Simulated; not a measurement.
# LaMnF3, r2SCAN: a self-consistent calculation at fixed positions

Program: an electronic-structure code (development build), plane waves with its own PAW datasets. The cell is a known structure type with other elements put in, at an estimated volume. It was generated, and needn't be a real material.

## Input

Lengths are in Å, energies in eV and positions fractional. Keys for the starting density, mixing and convergence are left out.

```yaml
crystal:
  lattice:
    - [3.87399857, 0.0, 0.0]
    - [0.0, 3.87399857, 0.0]
    - [0.0, 0.0, 3.87399857]
  atoms:
    - { symbol: La, position: [0.0, 0.0, 0.0] }
    - { symbol: Mn, position: [0.5, 0.5, 0.5] }
    - { symbol: F, position: [0.0, 0.5, 0.5] }
    - { symbol: F, position: [0.5, 0.0, 0.5] }
    - { symbol: F, position: [0.5, 0.5, 0.0] }
kpoints:
  mp_grid: { grid: [5, 5, 5], shift: [0.5, 0.5, 0.5] }
magnetization:
  spin_polarized: false
scf:
  occupations: { method: fermi_dirac }
  lower_state_search: "off"
hamiltonian:
  pseudopotentials: { kind: paw }
  xc: r2scan
basis:
  ecutwfc: 500
```

## Result

- Free energy: -12599.1655 eV per cell, -2519.8331 eV per atom (its zero depends on the PAW datasets)
- Energy extrapolated to zero smearing: -12599.1334 eV per cell
- Valence electrons: 47
- k-points at the start of the run: 10
- Spin: not polarised

Electrons near each atom are the smooth valence density's integral over a sphere (radii in Å: La 1.40, Mn 1.40, F 0.96). The spheres may overlap, only waves up to 11 Å⁻¹ are summed, and the values aren't ionic charges.

| Atom | Electrons |
|---|---|
| La 1 | 8.30 |
| Mn 2 | 15.71 |
| F 3 | 6.83 |
| F 4 | 6.83 |
| F 5 | 6.83 |

Long-wave Fourier components of the smooth valence density, as its integral over the cell times exp(-iG·r), in electrons:

| h k l | d, Å | Re | Im |
|---|---|---|---|
| 0 0 1 | 3.874 | -12.2 | 0.00 |
| 0 1 0 | 3.874 | -12.2 | 0.00 |
| 1 0 0 | 3.874 | -12.2 | 0.00 |
| 0 1 1 | 2.739 | 8.19 | 0.00 |
| 0 1 -1 | 2.739 | 8.19 | 0.00 |
| 1 0 1 | 2.739 | 8.19 | 0.00 |
| 1 0 -1 | 2.739 | 8.19 | 0.00 |
| 1 1 0 | 2.739 | 8.19 | 0.00 |
| 1 -1 0 | 2.739 | 8.19 | 0.00 |
| 1 1 1 | 2.237 | 6.88 | 0.00 |
| 1 1 -1 | 2.237 | 6.88 | 0.00 |
| 1 -1 1 | 2.237 | 6.88 | 0.00 |
| 1 -1 -1 | 2.237 | 6.88 | 0.00 |
| 0 0 2 | 1.937 | 20.3 | 0.00 |

This state isn't known to be the ground state.
